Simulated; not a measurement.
# Ga15P16, r2SCAN: a self-consistent calculation at fixed positions

Program: an electronic-structure code (development build), plane waves with its own PAW datasets. The cell is a crystal's, with a point defect. It was generated, and needn't be a real material.

## Input

Lengths are in Å, energies in eV and positions fractional. Keys for the starting density, mixing and convergence are left out.

```yaml
crystal:
  lattice:
    - [-5.52721905, 5.52721905, 5.52721905]
    - [5.52721905, -5.52721905, 5.52721905]
    - [5.52721905, 5.52721905, -5.52721905]
  atoms:
    - { symbol: Ga, position: [0.0, 0.25, 0.75] }
    - { symbol: Ga, position: [0.0, 0.5, 0.5] }
    - { symbol: Ga, position: [0.0, 0.75, 0.25] }
    - { symbol: Ga, position: [0.25, 0.0, 0.75] }
    - { symbol: Ga, position: [0.25, 0.25, 0.5] }
    - { symbol: Ga, position: [0.25, 0.5, 0.25] }
    - { symbol: Ga, position: [0.25, 0.75, 0.0] }
    - { symbol: Ga, position: [0.5, 0.0, 0.5] }
    - { symbol: Ga, position: [0.5, 0.25, 0.25] }
    - { symbol: Ga, position: [0.5, 0.5, 0.0] }
    - { symbol: Ga, position: [0.5, 0.75, 0.75] }
    - { symbol: Ga, position: [0.75, 0.0, 0.25] }
    - { symbol: Ga, position: [0.75, 0.25, 0.0] }
    - { symbol: Ga, position: [0.75, 0.5, 0.75] }
    - { symbol: Ga, position: [0.75, 0.75, 0.5] }
    - { symbol: P, position: [0.25, 0.25, 0.25], spin: 0.75 }
    - { symbol: P, position: [0.25, 0.5, 0.0] }
    - { symbol: P, position: [0.25, 0.75, 0.75] }
    - { symbol: P, position: [0.25, 0.0, 0.5] }
    - { symbol: P, position: [0.5, 0.25, 0.0] }
    - { symbol: P, position: [0.5, 0.5, 0.75] }
    - { symbol: P, position: [0.5, 0.75, 0.5] }
    - { symbol: P, position: [0.5, 0.0, 0.25] }
    - { symbol: P, position: [0.75, 0.25, 0.75] }
    - { symbol: P, position: [0.75, 0.5, 0.5] }
    - { symbol: P, position: [0.75, 0.75, 0.25] }
    - { symbol: P, position: [0.75, 0.0, 0.0], spin: 0.75 }
    - { symbol: P, position: [0.0, 0.25, 0.5] }
    - { symbol: P, position: [0.0, 0.5, 0.25] }
    - { symbol: P, position: [0.0, 0.75, 0.0], spin: 0.75 }
    - { symbol: P, position: [0.0, 0.0, 0.75], spin: 0.75 }
kpoints:
  mp_grid: { grid: [3, 3, 3], shift: [0.0, 0.0, 0.0] }
magnetization:
  spin_polarized: true
scf:
  occupations: { method: fermi_dirac, width: 0.0164 }
hamiltonian:
  pseudopotentials: { kind: paw }
  xc: r2scan
basis:
  ecutwfc: 500
```

## Result

- Free energy: -69012.2674 eV per cell, -2226.2022 eV per atom (its zero depends on the PAW datasets)
- Energy extrapolated to zero smearing: -69012.2656 eV per cell
- Valence electrons: 275
- k-points at the start of the run: 4
- Spin: collinear

Electrons near each atom are the smooth valence density's integral over a sphere (radii in Å: Ga 1.40, P 1.39). The spheres may overlap, only waves up to 11 Å⁻¹ are summed, and the values aren't ionic charges. The spin moments are the program's own, from other spheres that don't overlap.

| Atom | Electrons | Spin moment, μB |
|---|---|---|
| Ga 1 | 12.19 | 0.00 |
| Ga 2 | 12.19 | 0.01 |
| Ga 3 | 12.19 | 0.00 |
| Ga 4 | 12.19 | 0.00 |
| Ga 5 | 12.19 | 0.00 |
| Ga 6 | 12.19 | 0.00 |
| Ga 7 | 12.19 | 0.00 |
| Ga 8 | 12.19 | 0.01 |
| Ga 9 | 12.19 | 0.00 |
| Ga 10 | 12.19 | 0.01 |
| Ga 11 | 12.19 | 0.00 |
| Ga 12 | 12.19 | 0.00 |
| Ga 13 | 12.19 | 0.00 |
| Ga 14 | 12.19 | 0.00 |
| Ga 15 | 12.19 | 0.00 |
| P 16 | 4.38 | 0.30 |
| P 17 | 4.61 | 0.03 |
| P 18 | 4.61 | 0.03 |
| P 19 | 4.61 | 0.03 |
| P 20 | 4.61 | 0.03 |
| P 21 | 4.61 | 0.03 |
| P 22 | 4.61 | 0.03 |
| P 23 | 4.61 | 0.03 |
| P 24 | 4.61 | 0.03 |
| P 25 | 4.61 | 0.03 |
| P 26 | 4.61 | 0.03 |
| P 27 | 4.38 | 0.30 |
| P 28 | 4.61 | 0.03 |
| P 29 | 4.61 | 0.03 |
| P 30 | 4.38 | 0.30 |
| P 31 | 4.38 | 0.30 |

Long-wave Fourier components of the smooth valence density, as its integral over the cell times exp(-iG·r), in electrons:

| h k l | d, Å | Re | Im |
|---|---|---|---|
| 0 0 1 | 7.817 | -12.1 | 0.00 |
| 0 1 0 | 7.817 | -12.1 | 0.00 |
| 0 1 -1 | 7.817 | -12.1 | 0.00 |
| 1 0 0 | 7.817 | -12.1 | 0.00 |
| 1 0 -1 | 7.817 | -12.1 | 0.00 |
| 1 -1 0 | 7.817 | -12.1 | 0.00 |
| 1 1 -1 | 5.527 | -11.4 | 0.00 |
| 1 -1 1 | 5.527 | -11.4 | 0.00 |
| 1 -1 -1 | 5.527 | -11.4 | 0.00 |
| 0 2 -1 | 4.513 | -10.7 | 0.03 |
| 1 1 0 | 4.513 | -10.7 | -0.03 |
| 1 1 -2 | 4.513 | -10.7 | -0.03 |
| 2 0 -1 | 4.513 | -10.7 | 0.03 |
| 0 1 1 | 4.513 | -10.7 | -0.03 |

This state isn't known to be the ground state.
